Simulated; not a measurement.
# Ge3LaCo, r2SCAN: a self-consistent calculation at fixed positions

Program: an electronic-structure code (development build), plane waves with its own PAW datasets. The cell is strained, with displaced atoms. It was generated, and needn't be a real material.

## Input

Lengths are in Å, energies in eV and positions fractional. Keys for the starting density, mixing and convergence are left out.

```yaml
crystal:
  lattice:
    - [0.001064, 4.357935, 0.020839]
    - [4.335262, 0.001064, 0.002659]
    - [2.165147, 2.155862, -4.925945]
  atoms:
    - { symbol: Ge, position: [0.758201, 0.728537, 0.446939] }
    - { symbol: La, position: [0.426643, 0.424995, 0.308505] }
    - { symbol: Ge, position: [0.566397, 0.085893, 0.79964] }
    - { symbol: Ge, position: [0.157479, 0.614628, 0.792117] }
    - { symbol: Co, position: [0.959133, 0.061091, 0.94536] }
kpoints:
  mp_grid: { grid: [5, 5, 4], shift: [0.0, 0.5, 0.0] }
magnetization:
  spin_polarized: true
  magnetic_field: -120.68
scf:
  occupations: { method: fermi_dirac }
hamiltonian:
  pseudopotentials: { kind: paw }
  xc: r2scan
basis:
  ecutwfc: 500
```

## Result

- Free energy: -24305.4434 eV per cell, -4861.0887 eV per atom (its zero depends on the PAW datasets)
- Energy extrapolated to zero smearing: -24305.4048 eV per cell
- Valence electrons: 70
- k-points at the start of the run: 51
- Spin: collinear
- Total spin moment of the cell: about 0.0 μB

Electrons near each atom are the smooth valence density's integral over a sphere (radii in Å: Ge 1.40, La 1.40, Co 1.39). The spheres may overlap, only waves up to 11 Å⁻¹ are summed, and the values aren't ionic charges. The spin moments are the program's own, from other spheres that don't overlap.

| Atom | Electrons | Spin moment, μB |
|---|---|---|
| Ge 1 | 13.25 | 0.00 |
| La 2 | 8.43 | 0.00 |
| Ge 3 | 13.24 | 0.00 |
| Ge 4 | 13.17 | 0.00 |
| Co 5 | 17.14 | -0.04 |

Long-wave Fourier components of the smooth valence density, as the integral over the cell of the density times exp(-iG·r), in electrons:

| h k l | d, Å | Re | Im |
|---|---|---|---|
| 0 0 1 | 4.938 | 7.10 | 17.3 |
| 1 0 0 | 4.001 | 5.01 | 7.37 |
| 1 0 1 | 3.973 | 17.5 | -1.44 |
| 0 1 0 | 3.971 | 7.64 | 4.59 |
| 0 1 1 | 3.968 | 17.9 | -3.43 |
| 1 1 1 | 3.074 | 5.19 | 4.19 |
| 1 -1 0 | 3.073 | 4.89 | 7.26 |
| 1 0 -1 | 2.639 | 5.69 | -9.23 |
| 0 1 -1 | 2.623 | 11.2 | -19.3 |
| 0 1 2 | 2.620 | 6.92 | 8.64 |
| 1 1 0 | 2.619 | 0.66 | 16.3 |
| 1 -1 -1 | 2.616 | -1.34 | 27.7 |
| 1 0 2 | 2.615 | 8.53 | 17.2 |
| 1 -1 1 | 2.602 | -9.68 | -10.7 |

This state isn't known to be the ground state.
